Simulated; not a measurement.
# Cu4Sc4O8, PBE: a self-consistent calculation at fixed positions

Program: an electronic-structure code (development build), plane waves with its own PAW datasets. The cell matches entry 4000156 of the Crystallography Open Database, at 1.046 times its volume per atom.

## Input

Lengths are in Å, energies in eV and positions fractional. Keys for the starting density, mixing and convergence are left out.

```yaml
crystal:
  lattice:
    - [1.63178678, 2.82634243, 0.0]
    - [4.89536035, -2.82634243, 0.0]
    - [0.0, 0.0, 11.55915808]
  atoms:
    - { symbol: Cu, position: [0.0, 0.3333, 0.25] }
    - { symbol: Cu, position: [0.5, 0.8333, 0.25] }
    - { symbol: Cu, position: [0.49995, 0.16665, 0.75] }
    - { symbol: Cu, position: [0.99995, 0.66665, 0.75] }
    - { symbol: Sc, position: [0.0, 0.0, 0.5] }
    - { symbol: Sc, position: [0.5, 0.5, 0.5] }
    - { symbol: Sc, position: [0.0, 0.0, 0.0] }
    - { symbol: Sc, position: [0.5, 0.5, 0.0] }
    - { symbol: O, position: [0.0, 0.3333, 0.08928] }
    - { symbol: O, position: [0.5, 0.8333, 0.08928] }
    - { symbol: O, position: [0.49995, 0.16665, 0.58928] }
    - { symbol: O, position: [0.99995, 0.66665, 0.58928] }
    - { symbol: O, position: [0.0, 0.3333, 0.41072] }
    - { symbol: O, position: [0.5, 0.8333, 0.41072] }
    - { symbol: O, position: [5.0e-05, 0.66665, 0.91072] }
    - { symbol: O, position: [0.50005, 0.16665, 0.91072] }
kpoints:
  mp_grid: { grid: [6, 3, 2], shift: [0.5, 0.0, 0.5] }
magnetization:
  spin_polarized: false
scf:
  occupations: { method: gaussian, width: 0.0124 }
hamiltonian:
  pseudopotentials: { kind: paw }
  xc: pbe
basis:
  ecutwfc: 420
```

## Result

- Free energy: -39601.4871 eV per cell, -2475.0929 eV per atom (its zero depends on the PAW datasets)
- Energy extrapolated to zero smearing: -39601.4871 eV per cell
- Valence electrons: 168
- k-points at the start of the run: 18
- Spin: not polarised

Electrons near each atom are the smooth valence density's integral over a sphere (radii in Å: Cu 1.40, Sc 1.40, O 0.95). The spheres may overlap, only waves up to 11 Å⁻¹ are summed, and the values aren't ionic charges.

| Atom | Electrons |
|---|---|
| Cu 1 | 18.87 |
| Cu 2 | 18.87 |
| Cu 3 | 18.87 |
| Cu 4 | 18.87 |
| Sc 5 | 9.86 |
| Sc 6 | 9.86 |
| Sc 7 | 9.86 |
| Sc 8 | 9.86 |
| O 9 | 5.74 |
| O 10 | 5.74 |
| O 11 | 5.74 |
| O 12 | 5.74 |
| O 13 | 5.74 |
| O 14 | 5.74 |
| O 15 | 5.74 |
| O 16 | 5.74 |

Long-wave Fourier components of the smooth valence density, as its integral over the cell times exp(-iG·r), in electrons:

| h k l | d, Å | Re | Im |
|---|---|---|---|
| 0 0 2 | 5.780 | -14.1 | 0.00 |
| 0 0 4 | 2.890 | 60.0 | 0.00 |
| 1 -1 0 | 2.826 | -21.8 | 0.00 |
| 0 2 0 | 2.826 | -21.8 | -0.01 |
| 1 1 0 | 2.826 | -21.8 | -0.01 |
| 1 -1 1 | 2.745 | 63.8 | 0.00 |
| 1 -1 -1 | 2.745 | -63.8 | 0.00 |
| 0 2 1 | 2.745 | 63.8 | 0.02 |
| 0 2 -1 | 2.745 | -63.8 | -0.02 |
| 1 1 1 | 2.745 | -63.8 | -0.02 |
| 1 1 -1 | 2.745 | 63.8 | 0.02 |
| 1 -1 2 | 2.539 | 41.4 | 0.00 |
| 1 -1 -2 | 2.539 | 41.4 | 0.01 |
| 0 2 2 | 2.539 | 41.4 | 0.01 |

This state isn't known to be the ground state.
